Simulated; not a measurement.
# Ti2O4, r2SCANh: a self-consistent calculation at fixed positions

Program: an electronic-structure code (development build), plane waves with its own PAW datasets. The cell is strained, with displaced atoms. It was generated, and needn't be a real material.

## Input

Lengths are in Å, energies in eV and positions fractional. Keys for the starting density, mixing and convergence are left out.

```yaml
crystal:
  lattice:
    - [-1.91075985, 1.86680449, 4.83154373]
    - [1.87039935, -1.90558725, 4.83091661]
    - [1.90955334, 1.90438074, -4.84695896]
  atoms:
    - { symbol: Ti, position: [0.00327061, 0.00226065, 0.0054987], spin: 1.0 }
    - { symbol: Ti, position: [0.75276296, 0.25311054, 0.50386779], spin: 1.0 }
    - { symbol: O, position: [0.17229132, 0.17627301, 0.00090711], spin: 0.0 }
    - { symbol: O, position: [0.93442355, 0.42101664, 0.49314732], spin: 0.0 }
    - { symbol: O, position: [0.56928255, 0.08028771, 0.50987678], spin: 0.0 }
    - { symbol: O, position: [0.82227622, 0.81919631, 0.99744722], spin: 0.0 }
kpoints:
  mp_grid: { grid: [3, 3, 4], shift: [0, 0, 0] }
magnetization:
  spin_polarized: true
scf:
  occupations: { method: fermi_dirac, width: 0.0219 }
hamiltonian:
  pseudopotentials: { kind: paw }
  xc: r2scanh
basis:
  ecutwfc: 500
```

## Result

The hybrid ran on the mesh above. Its free energy and density were then corrected to a 5×5×7 mesh, by adding the change that an r2SCAN run showed between the two meshes.

- Free energy: -7287.1686 eV per cell, -1214.5281 eV per atom (its zero depends on the PAW datasets)
- Valence electrons: 48
- k-points at the start of the run: 19
- Spin: collinear, with every site's spin moment under 0.01 μB

Electrons near each atom are the smooth valence density's integral over a sphere (radii in Å: Ti 1.40, O 0.95). The spheres may overlap, only waves up to 11 Å⁻¹ are summed, and the values aren't ionic charges.

| Atom | Electrons |
|---|---|
| Ti 1 | 12.93 |
| Ti 2 | 12.51 |
| O 3 | 5.95 |
| O 4 | 5.92 |
| O 5 | 5.91 |
| O 6 | 5.93 |

Long-wave Fourier components of the smooth valence density, as its integral over the cell times exp(-iG·r), in electrons:

| h k l | d, Å | Re | Im |
|---|---|---|---|
| 1 1 -1 | 4.831 | 0.54 | -0.10 |
| 1 0 -1 | 3.530 | 12.6 | -11.4 |
| 0 1 -1 | 3.523 | 12.3 | 12.4 |
| 0 1 0 | 3.510 | 12.0 | -12.7 |
| 1 0 0 | 3.503 | 12.6 | 11.9 |
| 1 -1 0 | 2.671 | 0.03 | 0.02 |
| 0 0 1 | 2.669 | 0.02 | 0.06 |
| 2 1 -2 | 2.462 | -1.81 | -1.67 |
| 1 2 -2 | 2.459 | -1.79 | 1.48 |
| 1 2 -1 | 2.441 | -1.59 | -2.12 |
| 2 1 -1 | 2.439 | -1.79 | 1.12 |
| 2 2 -2 | 2.416 | 8.14 | -0.25 |
| 1 1 -2 | 2.348 | 2.03 | 0.16 |
| 2 0 -1 | 2.337 | 1.96 | -0.15 |

This state isn't known to be the ground state. A hybrid can settle in a wrong state on a partly filled d or f shell, so these values are doubtful.
